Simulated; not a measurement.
# NGeV3, HSE06: a self-consistent calculation at fixed positions

Program: an electronic-structure code (development build), plane waves with its own PAW datasets. The cell is a known structure type with other elements put in, at an estimated volume. It was generated, and needn't be a real material.

## Input

Lengths are in Å, energies in eV and positions fractional. Keys for the starting density, mixing and convergence are left out.

```yaml
crystal:
  lattice:
    - [4.100393, 0.0, 0.0]
    - [0.0, 4.100393, 0.0]
    - [0.0, 0.0, 4.100393]
  atoms:
    - { symbol: "N", position: [0.5, 0.5, 0.5] }
    - { symbol: Ge, position: [0.0, 0.0, 0.0] }
    - { symbol: V, position: [0.0, 0.5, 0.5] }
    - { symbol: V, position: [0.5, 0.0, 0.5] }
    - { symbol: V, position: [0.5, 0.5, 0.0] }
kpoints:
  mp_grid: { grid: [3, 3, 3], shift: [0, 0, 0] }
magnetization:
  spin_polarized: false
scf:
  occupations: { method: methfessel_paxton, width: 0.0566 }
hamiltonian:
  pseudopotentials: { kind: paw }
  xc: hse06
basis:
  ecutwfc: 420
```

## Result

The hybrid ran on the mesh above. Its free energy and density were then corrected to a 5×5×5 mesh, by adding the change that a PBE run showed between the two meshes.

- Free energy: -13414.5362 eV per cell, -2682.9072 eV per atom (its zero depends on the PAW datasets)
- Valence electrons: 58
- k-points at the start of the run: 4
- Spin: not polarised

Electrons near each atom are the smooth valence density's integral over a sphere (radii in Å: N 1.02, Ge 1.40, V 1.40). The spheres may overlap, only waves up to 11 Å⁻¹ are summed, and the values aren't ionic charges.

| Atom | Electrons |
|---|---|
| N 1 | 5.10 |
| Ge 2 | 12.92 |
| V 3 | 12.31 |
| V 4 | 12.31 |
| V 5 | 12.31 |

Long-wave Fourier components of the smooth valence density, as the integral over the cell of the density times exp(-iG·r), in electrons:

| h k l | d, Å | Re | Im |
|---|---|---|---|
| 0 0 1 | 4.100 | -2.83 | 0.00 |
| 0 1 0 | 4.100 | -2.83 | 0.00 |
| 1 0 0 | 4.100 | -2.83 | 0.00 |
| 0 1 1 | 2.899 | 4.66 | 0.00 |
| 0 1 -1 | 2.899 | 4.66 | 0.00 |
| 1 0 1 | 2.899 | 4.66 | 0.00 |
| 1 0 -1 | 2.899 | 4.66 | 0.00 |
| 1 1 0 | 2.899 | 4.66 | 0.00 |
| 1 -1 0 | 2.899 | 4.66 | 0.00 |
| 1 1 1 | 2.367 | 25.8 | 0.00 |
| 1 1 -1 | 2.367 | 25.8 | 0.00 |
| 1 -1 1 | 2.367 | 25.8 | 0.00 |
| 1 -1 -1 | 2.367 | 25.8 | 0.00 |
| 0 0 2 | 2.050 | 27.0 | 0.00 |

This state isn't known to be the ground state.
